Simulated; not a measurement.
# Ni4Th2, PBE: a self-consistent calculation at fixed positions

Program: an electronic-structure code (development build), plane waves with its own PAW datasets. The cell is strained, with displaced atoms. It was generated, and needn't be a real material.

## Input

Lengths are in Å, energies in eV and positions fractional. Keys for the starting density, mixing and convergence are left out.

```yaml
crystal:
  lattice:
    - [1.960931, 3.416669, -0.01091]
    - [-1.939619, 3.392149, 3.781434]
    - [1.899528, -3.393433, 3.761907]
  atoms:
    - { symbol: Ni, position: [0.398939, 0.359892, 0.121247] }
    - { symbol: Ni, position: [0.27168, 0.966334, 0.5485] }
    - { symbol: Ni, position: [0.64783, 0.061523, 0.419718] }
    - { symbol: Ni, position: [0.717608, 0.628511, 0.941308] }
    - { symbol: Th, position: [0.930158, 0.029366, 0.004639] }
    - { symbol: Th, position: [0.051776, 0.493257, 0.507938] }
kpoints:
  mp_grid: { grid: [5, 4, 4], shift: [0.0, 0.5, 0.5] }
magnetization:
  spin_polarized: false
scf:
  occupations: { method: fermi_dirac }
  lower_state_search: "off"
hamiltonian:
  pseudopotentials: { kind: paw }
  xc: pbe
basis:
  ecutwfc: 420
```

## Result

- Free energy: -49826.7518 eV per cell, -8304.4586 eV per atom (its zero depends on the PAW datasets)
- Energy extrapolated to zero smearing: -49826.6662 eV per cell
- Valence electrons: 96
- k-points at the start of the run: 40
- Spin: not polarised

Electrons near each atom are the smooth valence density's integral over a sphere (radii in Å: Ni 1.38, Th 1.40). The spheres may overlap, only waves up to 11 Å⁻¹ are summed, and the values aren't ionic charges.

| Atom | Electrons |
|---|---|
| Ni 1 | 18.38 |
| Ni 2 | 18.38 |
| Ni 3 | 18.70 |
| Ni 4 | 17.91 |
| Th 5 | 8.83 |
| Th 6 | 8.68 |

Long-wave Fourier components of the smooth valence density, as the integral over the cell of the density times exp(-iG·r), in electrons:

| h k l | d, Å | Re | Im |
|---|---|---|---|
| 0 1 0 | 5.035 | 9.21 | -5.26 |
| 0 0 1 | 4.990 | -2.73 | -8.15 |
| 0 1 1 | 3.772 | -47.0 | 2.99 |
| 1 0 -1 | 3.500 | -0.93 | 3.65 |
| 1 1 0 | 3.484 | -10.0 | 4.78 |
| 1 1 -1 | 3.405 | -20.8 | 2.55 |
| 1 0 0 | 3.389 | -16.1 | 3.37 |
| 0 1 -1 | 3.354 | -16.6 | 2.74 |
| 1 -1 -1 | 2.533 | 29.4 | -1.41 |
| 1 0 -2 | 2.527 | 27.9 | 1.50 |
| 1 2 0 | 2.527 | 31.4 | -6.49 |
| 0 2 0 | 2.518 | 22.0 | -4.50 |
| 1 1 1 | 2.509 | 22.1 | -0.73 |
| 0 0 2 | 2.495 | 31.2 | -1.03 |

This state isn't known to be the ground state. Spin polarisation was switched off, and a magnetic state may lie much lower.
